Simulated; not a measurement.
# Ge4Rh4Lu4, PBE: a self-consistent calculation at fixed positions

Program: an electronic-structure code (development build), plane waves with its own PAW datasets. The cell is strained, with displaced atoms. It was generated, and needn't be a real material.

## Input

Lengths are in Å, energies in eV and positions fractional. Keys for the starting density, mixing and convergence are left out.

```yaml
crystal:
  lattice:
    - [6.707291, -1.3e-05, 0.000108]
    - [-8.0e-06, 4.197808, 0.000104]
    - [0.00012, 0.000184, 7.460587]
  atoms:
    - { symbol: Ge, position: [0.753037, 0.269209, 0.570037] }
    - { symbol: Ge, position: [0.74008, 0.735623, 0.092443] }
    - { symbol: Ge, position: [0.266238, 0.25925, 0.888593] }
    - { symbol: Ge, position: [0.235625, 0.705344, 0.402694] }
    - { symbol: Rh, position: [0.113868, 0.285213, 0.581391] }
    - { symbol: Rh, position: [0.332451, 0.746879, 0.072512] }
    - { symbol: Rh, position: [0.667915, 0.310845, 0.902858] }
    - { symbol: Rh, position: [0.835494, 0.723851, 0.467862] }
    - { symbol: Lu, position: [0.537912, 0.331839, 0.265898] }
    - { symbol: Lu, position: [0.974903, 0.706837, 0.788526] }
    - { symbol: Lu, position: [0.014147, 0.165815, 0.15937] }
    - { symbol: Lu, position: [0.468029, 0.764594, 0.716406] }
kpoints:
  mp_grid: { grid: [3, 4, 3], shift: [0.5, 0.5, 0.5] }
magnetization:
  spin_polarized: false
scf:
  occupations: { method: fermi_dirac }
  lower_state_search: "off"
hamiltonian:
  pseudopotentials: { kind: paw }
  xc: pbe
basis:
  ecutwfc: 420
```

## Result

- Free energy: -101728.3669 eV per cell, -8477.3639 eV per atom (its zero depends on the PAW datasets)
- Energy extrapolated to zero smearing: -101728.2621 eV per cell
- Valence electrons: 224
- k-points at the start of the run: 18
- Spin: not polarised

Electrons near each atom are the smooth valence density's integral over a sphere (radii in Å: Ge 1.40, Rh 1.40, Lu 1.40). The spheres may overlap, only waves up to 11 Å⁻¹ are summed, and the values aren't ionic charges.

| Atom | Electrons |
|---|---|
| Ge 1 | 13.78 |
| Ge 2 | 13.45 |
| Ge 3 | 13.40 |
| Ge 4 | 13.20 |
| Rh 5 | 16.56 |
| Rh 6 | 16.48 |
| Rh 7 | 16.52 |
| Rh 8 | 16.68 |
| Lu 9 | 23.14 |
| Lu 10 | 23.25 |
| Lu 11 | 23.04 |
| Lu 12 | 23.04 |

Long-wave Fourier components of the smooth valence density, as the integral over the cell of the density times exp(-iG·r), in electrons:

| h k l | d, Å | Re | Im |
|---|---|---|---|
| 0 0 1 | 7.461 | 7.22 | 8.55 |
| 1 0 0 | 6.707 | 4.32 | 5.64 |
| 1 0 1 | 4.988 | -7.24 | -0.04 |
| 1 0 -1 | 4.988 | -9.40 | -9.60 |
| 0 1 0 | 4.198 | -20.0 | 5.37 |
| 0 0 2 | 3.730 | -14.7 | -14.0 |
| 0 1 1 | 3.659 | -15.8 | -8.85 |
| 0 1 -1 | 3.658 | 30.3 | -0.33 |
| 1 -1 0 | 3.558 | 5.81 | -3.79 |
| 1 1 0 | 3.558 | 16.1 | -9.44 |
| 2 0 0 | 3.354 | 11.7 | -0.72 |
| 1 0 2 | 3.260 | 18.4 | -4.87 |
| 1 0 -2 | 3.260 | 10.6 | 15.0 |
| 1 1 1 | 3.212 | 7.25 | -32.3 |

This state isn't known to be the ground state.
